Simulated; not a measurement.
# Cl8Tl2PdHg2, r2SCAN: a self-consistent calculation at fixed positions

Program: an electronic-structure code (development build), plane waves with its own PAW datasets. The cell is a slab in vacuum. It was generated, and needn't be a real material.

## Input

Lengths are in Å, energies in eV and positions fractional. Keys for the starting density, mixing and convergence are left out.

```yaml
crystal:
  lattice:
    - [6.576208, 0.0, 0.0]
    - [3.094991, 9.657192, 0.0]
    - [0.0, 0.0, 17.248518]
  atoms:
    - { symbol: Cl, position: [0.976869, 0.701212, 0.050506] }
    - { symbol: Cl, position: [0.209799, 0.341551, 0.111304] }
    - { symbol: Tl, position: [0.662643, 0.89882, 0.22372] }
    - { symbol: Tl, position: [0.962967, 0.255092, 0.289132] }
    - { symbol: Pd, position: [0.102278, 0.020686, 0.079848] }
    - { symbol: Cl, position: [0.599576, 0.564157, 0.201739] }
    - { symbol: Cl, position: [0.018227, 0.594578, 0.310914] }
    - { symbol: Hg, position: [0.269887, 0.629242, 0.132126] }
    - { symbol: Hg, position: [0.894774, 0.413404, 0.033237] }
    - { symbol: Cl, position: [0.430572, 0.867578, 0.049326] }
    - { symbol: Cl, position: [0.456807, 0.211895, 0.296477] }
    - { symbol: Cl, position: [0.758131, 0.165074, 0.11653] }
    - { symbol: Cl, position: [0.160955, 0.925746, 0.207156] }
kpoints:
  mp_grid: { grid: [3, 2, 1], shift: [0.0, 0.5, 0.0] }
magnetization:
  spin_polarized: false
scf:
  occupations: { method: fermi_dirac }
  lower_state_search: "off"
hamiltonian:
  pseudopotentials: { kind: paw }
  xc: r2scan
basis:
  ecutwfc: 500
```

## Result

- Free energy: -66232.9733 eV per cell, -5094.8441 eV per atom (its zero depends on the PAW datasets)
- Energy extrapolated to zero smearing: -66232.8307 eV per cell
- Valence electrons: 140
- k-points at the start of the run: 3
- Spin: not polarised

Electrons near each atom are the smooth valence density's integral over a sphere (radii in Å: Cl 1.28, Tl 1.40, Pd 1.40, Hg 1.40). The spheres may overlap, only waves up to 11 Å⁻¹ are summed, and the values aren't ionic charges.

| Atom | Electrons |
|---|---|
| Cl 1 | 6.20 |
| Cl 2 | 6.14 |
| Tl 3 | 11.07 |
| Tl 4 | 11.06 |
| Pd 5 | 17.10 |
| Cl 6 | 6.15 |
| Cl 7 | 6.04 |
| Hg 8 | 18.51 |
| Hg 9 | 18.39 |
| Cl 10 | 6.19 |
| Cl 11 | 6.09 |
| Cl 12 | 6.15 |
| Cl 13 | 6.15 |

Long-wave Fourier components of the smooth valence density, as its integral over the cell times exp(-iG·r), in electrons:

| h k l | d, Å | Re | Im |
|---|---|---|---|
| 0 0 1 | 17.248 | 69.6 | -91.3 |
| 0 1 0 | 9.657 | -4.91 | -0.27 |
| 0 0 2 | 8.624 | -5.84 | -57.9 |
| 0 1 1 | 8.426 | -3.30 | 4.78 |
| 0 1 -1 | 8.426 | -5.44 | 7.01 |
| 0 1 2 | 6.433 | 5.85 | -3.68 |
| 0 1 -2 | 6.433 | -22.1 | -0.22 |
| 1 0 0 | 6.263 | 29.9 | -9.93 |
| 1 1 0 | 6.186 | 7.14 | -18.0 |
| 1 0 1 | 5.886 | 12.5 | -21.3 |
| 1 0 -1 | 5.886 | 27.7 | 1.90 |
| 1 1 1 | 5.823 | 8.01 | -23.5 |
| 1 1 -1 | 5.823 | 14.6 | -11.4 |
| 0 0 3 | 5.750 | 4.96 | -24.6 |

This state isn't known to be the ground state.
